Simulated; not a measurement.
# Se8Ga2Sc3Ce, PBE: a self-consistent calculation at fixed positions

Program: an electronic-structure code (development build), plane waves with its own PAW datasets. The cell is a known structure type with other elements put in, then strained and with its atoms displaced. It was generated, and needn't be a real material.

## Input

Lengths are in Å, energies in eV and positions fractional. Keys for the starting density, mixing and convergence are left out.

```yaml
crystal:
  lattice:
    - [8.186076, 0.006922, 0.00885]
    - [-4.087043, 7.135918, -0.021503]
    - [0.007132, -0.015893, 6.588265]
  atoms:
    - { symbol: Se, position: [0.337531, 0.66208, 0.765178] }
    - { symbol: Se, position: [0.669506, 0.331103, 0.233107] }
    - { symbol: Se, position: [0.64369, 0.826907, 0.231535] }
    - { symbol: Se, position: [0.182331, 0.822801, 0.242984] }
    - { symbol: Se, position: [0.176612, 0.360457, 0.237349] }
    - { symbol: Se, position: [0.819974, 0.645711, 0.763217] }
    - { symbol: Se, position: [0.818529, 0.173897, 0.760739] }
    - { symbol: Se, position: [0.348714, 0.179019, 0.76482] }
    - { symbol: Ga, position: [0.318321, 0.667692, 0.385197] }
    - { symbol: Ga, position: [0.671093, 0.332782, 0.615922] }
    - { symbol: Sc, position: [0.494249, 0.999505, 0.008192] }
    - { symbol: Sc, position: [0.003886, 0.488036, 0.020954] }
    - { symbol: Sc, position: [0.498755, 0.4979, 0.998223] }
    - { symbol: Ce, position: [0.011845, 0.004529, 0.500636] }
kpoints:
  mp_grid: { grid: [3, 3, 3], shift: [0.5, 0.5, 0.0] }
magnetization:
  spin_polarized: false
scf:
  occupations: { method: fermi_dirac }
  lower_state_search: "off"
hamiltonian:
  pseudopotentials: { kind: paw }
  xc: pbe
basis:
  ecutwfc: 420
```

## Result

- Free energy: -64319.3232 eV per cell, -4594.2374 eV per atom (its zero depends on the PAW datasets)
- Energy extrapolated to zero smearing: -64319.0416 eV per cell
- Valence electrons: 199
- k-points at the start of the run: 14
- Spin: not polarised

Electrons near each atom are the smooth valence density's integral over a sphere (radii in Å: Se 1.40, Ga 1.40, Sc 1.40, Ce 1.40). The spheres may overlap, only waves up to 11 Å⁻¹ are summed, and the values aren't ionic charges.

| Atom | Electrons |
|---|---|
| Se 1 | 15.06 |
| Se 2 | 15.09 |
| Se 3 | 15.08 |
| Se 4 | 15.21 |
| Se 5 | 15.17 |
| Se 6 | 15.07 |
| Se 7 | 15.11 |
| Se 8 | 15.12 |
| Ga 9 | 12.23 |
| Ga 10 | 12.13 |
| Sc 11 | 9.39 |
| Sc 12 | 9.43 |
| Sc 13 | 9.39 |
| Ce 14 | 9.25 |

Long-wave Fourier components of the smooth valence density, as its integral over the cell times exp(-iG·r), in electrons:

| h k l | d, Å | Re | Im |
|---|---|---|---|
| 0 1 0 | 7.139 | -18.6 | -1.12 |
| 1 0 0 | 7.107 | -18.2 | -1.67 |
| 1 -1 0 | 7.096 | -20.2 | 1.54 |
| 0 0 1 | 6.588 | 11.2 | -1.42 |
| 0 1 -1 | 4.853 | -25.3 | -0.92 |
| 1 -1 1 | 4.839 | 8.89 | 6.84 |
| 1 0 -1 | 4.833 | 6.58 | 2.41 |
| 1 0 1 | 4.830 | -27.6 | -0.40 |
| 0 1 1 | 4.830 | 7.55 | -0.40 |
| 1 -1 -1 | 4.818 | -23.1 | -3.49 |
| 1 1 0 | 4.118 | 20.7 | -0.34 |
| 1 -2 0 | 4.112 | 20.7 | -1.58 |
| 2 -1 0 | 4.093 | 20.7 | 0.12 |
| 0 2 0 | 3.570 | -28.7 | 0.94 |

This state isn't known to be the ground state.
